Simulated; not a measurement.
# Ag4CdMo, PBE: a self-consistent calculation at fixed positions

Program: an electronic-structure code (development build), plane waves with its own PAW datasets. The cell is a known structure type with other elements put in, at an estimated volume. It was generated, and needn't be a real material.

## Input

Lengths are in Å, energies in eV and positions fractional. Keys for the starting density, mixing and convergence are left out.

```yaml
crystal:
  lattice:
    - [0.0, 3.767584, 3.767584]
    - [3.767584, 0.0, 3.767584]
    - [3.767584, 3.767584, 0.0]
  atoms:
    - { symbol: Ag, position: [0.37413, 0.37413, 0.37413] }
    - { symbol: Ag, position: [0.87761, 0.37413, 0.37413] }
    - { symbol: Ag, position: [0.37413, 0.37413, 0.87761] }
    - { symbol: Ag, position: [0.37413, 0.87761, 0.37413] }
    - { symbol: Cd, position: [0.0, 0.0, 0.0] }
    - { symbol: Mo, position: [0.75, 0.75, 0.75], spin: 2.0 }
kpoints:
  mp_grid: { grid: [4, 4, 4], shift: [0.0, 0.0, 0.0] }
magnetization:
  spin_polarized: true
scf:
  occupations: { method: fermi_dirac }
hamiltonian:
  pseudopotentials: { kind: paw }
  xc: pbe
basis:
  ecutwfc: 420
```

## Result

- Free energy: -43569.4818 eV per cell, -7261.5803 eV per atom (its zero depends on the PAW datasets)
- Energy extrapolated to zero smearing: -43569.4302 eV per cell
- Valence electrons: 110
- k-points at the start of the run: 8
- Spin: collinear
- Total spin moment of the cell: about 2.7 μB

Electrons near each atom are the smooth valence density's integral over a sphere (radii in Å: Ag 1.40, Cd 1.40, Mo 1.40). The spheres may overlap, only waves up to 11 Å⁻¹ are summed, and the values aren't ionic charges. The spin moments are the program's own, from other spheres that don't overlap.

| Atom | Electrons | Spin moment, μB |
|---|---|---|
| Ag 1 | 18.29 | 0.01 |
| Ag 2 | 18.29 | 0.01 |
| Ag 3 | 18.29 | 0.01 |
| Ag 4 | 18.29 | 0.01 |
| Cd 5 | 18.68 | -0.05 |
| Mo 6 | 12.22 | 2.51 |

Long-wave Fourier components of the smooth valence density, as its integral over the cell times exp(-iG·r), in electrons:

| h k l | d, Å | Re | Im |
|---|---|---|---|
| 0 1 0 | 4.350 | -5.21 | -11.9 |
| 1 0 0 | 4.350 | -5.21 | -11.9 |
| 0 0 1 | 4.350 | -5.21 | -11.9 |
| 1 1 1 | 4.350 | -5.21 | 11.9 |
| 0 1 1 | 3.768 | 5.31 | 0.00 |
| 1 0 1 | 3.768 | 5.31 | 0.00 |
| 1 1 0 | 3.768 | 5.31 | 0.00 |
| 1 -1 0 | 2.664 | 19.0 | 0.00 |
| 0 1 -1 | 2.664 | 19.0 | 0.00 |
| 1 0 -1 | 2.664 | 19.0 | 0.00 |
| 1 1 2 | 2.664 | 19.0 | 0.00 |
| 1 2 1 | 2.664 | 19.0 | 0.00 |
| 2 1 1 | 2.664 | 19.0 | 0.00 |
| 0 2 1 | 2.272 | 24.5 | -19.2 |

This state isn't known to be the ground state.
